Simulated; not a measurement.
# FeMg15O16, r2SCAN +U: a self-consistent calculation at fixed positions

Program: an electronic-structure code (development build), plane waves with its own PAW datasets. The cell is a crystal's, with a point defect. It was generated, and needn't be a real material.

## Input

Lengths are in Å, energies in eV and positions fractional. Keys for the starting density, mixing and convergence are left out.

```yaml
crystal:
  lattice:
    - [-4.21872036, 4.21872036, 4.21872036]
    - [4.21872036, -4.21872036, 4.21872036]
    - [4.21872036, 4.21872036, -4.21872036]
  atoms:
    - { symbol: Fe, position: [0.0, 0.0, 0.0], spin: 4.0 }
    - { symbol: Mg, position: [0.0, 0.25, 0.75] }
    - { symbol: Mg, position: [0.0, 0.5, 0.5] }
    - { symbol: Mg, position: [0.0, 0.75, 0.25] }
    - { symbol: Mg, position: [0.25, 0.0, 0.75] }
    - { symbol: Mg, position: [0.25, 0.25, 0.5] }
    - { symbol: Mg, position: [0.25, 0.5, 0.25] }
    - { symbol: Mg, position: [0.25, 0.75, 0.0] }
    - { symbol: Mg, position: [0.5, 0.0, 0.5] }
    - { symbol: Mg, position: [0.5, 0.25, 0.25] }
    - { symbol: Mg, position: [0.5, 0.5, 0.0] }
    - { symbol: Mg, position: [0.5, 0.75, 0.75] }
    - { symbol: Mg, position: [0.75, 0.0, 0.25] }
    - { symbol: Mg, position: [0.75, 0.25, 0.0] }
    - { symbol: Mg, position: [0.75, 0.5, 0.75] }
    - { symbol: Mg, position: [0.75, 0.75, 0.5] }
    - { symbol: O, position: [0.5, 0.5, 0.5] }
    - { symbol: O, position: [0.5, 0.75, 0.25] }
    - { symbol: O, position: [0.5, 0.0, 0.0] }
    - { symbol: O, position: [0.5, 0.25, 0.75] }
    - { symbol: O, position: [0.75, 0.5, 0.25] }
    - { symbol: O, position: [0.735094993, 0.735094993, 0.0] }
    - { symbol: O, position: [0.735094993, 0.0, 0.735094993] }
    - { symbol: O, position: [0.75, 0.25, 0.5] }
    - { symbol: O, position: [0.0, 0.5, 0.0] }
    - { symbol: O, position: [0.0, 0.735094993, 0.735094993] }
    - { symbol: O, position: [0.0, 0.0, 0.5] }
    - { symbol: O, position: [0.0, 0.264905007, 0.264905007] }
    - { symbol: O, position: [0.25, 0.5, 0.75] }
    - { symbol: O, position: [0.25, 0.75, 0.5] }
    - { symbol: O, position: [0.264905007, 0.0, 0.264905007] }
    - { symbol: O, position: [0.264905007, 0.264905007, 0.0] }
kpoints:
  mp_grid: { grid: [3, 3, 3], shift: [0.5, 0.5, 0.5] }
magnetization:
  spin_polarized: true
scf:
  occupations: { method: fermi_dirac }
hamiltonian:
  pseudopotentials: { kind: paw }
  xc: r2scan
  hubbard:
    projectors: all-electron-ortho-atomic
    sites: [{ species: Fe, l: d, u_eff: 3.38 }]
basis:
  ecutwfc: 500
```

## Result

- Free energy: -42528.0987 eV per cell, -1329.0031 eV per atom (its zero depends on the PAW datasets)
- Energy extrapolated to zero smearing: -42528.0987 eV per cell
- Valence electrons: 262
- k-points at the start of the run: 14 (the crystal's symmetry wasn't imposed)
- Spin: collinear

Electrons near each atom are the smooth valence density's integral over a sphere (radii in Å: Fe 1.40, Mg 1.40, O 0.95). The spheres may overlap, only waves up to 11 Å⁻¹ are summed, and the values aren't ionic charges. The spin moments are the program's own, from other spheres that don't overlap.

| Atom | Electrons | Spin moment, μB |
|---|---|---|
| Fe 1 | 15.20 | 3.54 |
| Mg 2 | 9.68 | 0.00 |
| Mg 3 | 9.94 | 0.00 |
| Mg 4 | 9.68 | 0.00 |
| Mg 5 | 9.68 | 0.00 |
| Mg 6 | 9.68 | 0.00 |
| Mg 7 | 9.68 | 0.00 |
| Mg 8 | 9.68 | 0.00 |
| Mg 9 | 9.94 | 0.00 |
| Mg 10 | 9.68 | 0.00 |
| Mg 11 | 9.93 | 0.00 |
| Mg 12 | 9.68 | 0.00 |
| Mg 13 | 9.68 | 0.00 |
| Mg 14 | 9.68 | 0.00 |
| Mg 15 | 9.68 | 0.00 |
| Mg 16 | 9.68 | 0.00 |
| O 17 | 5.82 | 0.00 |
| O 18 | 5.83 | 0.00 |
| O 19 | 5.82 | 0.00 |
| O 20 | 5.83 | 0.00 |
| O 21 | 5.83 | 0.00 |
| O 22 | 5.82 | 0.04 |
| O 23 | 5.82 | 0.03 |
| O 24 | 5.83 | 0.00 |
| O 25 | 5.82 | 0.00 |
| O 26 | 5.82 | 0.03 |
| O 27 | 5.82 | 0.00 |
| O 28 | 5.82 | 0.03 |
| O 29 | 5.83 | 0.00 |
| O 30 | 5.83 | 0.00 |
| O 31 | 5.82 | 0.03 |
| O 32 | 5.82 | 0.04 |

Eigenvalues of the Hubbard occupation matrices (spin up; spin down):

- Fe 1 3d: 1.00 1.00 1.00 1.00 1.00; 0.04 0.04 0.09 0.12 0.99

Long-wave Fourier components of the smooth valence density, as its integral over the cell times exp(-iG·r), in electrons:

| h k l | d, Å | Re | Im |
|---|---|---|---|
| 0 0 1 | 5.966 | 3.22 | 0.00 |
| 0 1 0 | 5.966 | 3.26 | 0.00 |
| 0 1 -1 | 5.966 | 3.26 | 0.00 |
| 1 0 0 | 5.966 | 3.26 | 0.00 |
| 1 0 -1 | 5.966 | 3.26 | 0.00 |
| 1 -1 0 | 5.966 | 3.22 | 0.00 |
| 1 1 -1 | 4.219 | 5.30 | 0.00 |
| 1 -1 1 | 4.219 | 5.18 | 0.00 |
| 1 -1 -1 | 4.219 | 5.18 | 0.00 |
| 0 1 1 | 3.445 | 2.91 | 0.00 |
| 0 1 -2 | 3.445 | 2.91 | 0.00 |
| 1 0 1 | 3.445 | 2.91 | 0.00 |
| 1 0 -2 | 3.445 | 2.91 | 0.00 |
| 1 -2 0 | 3.445 | 2.91 | 0.00 |

This state isn't known to be the ground state.
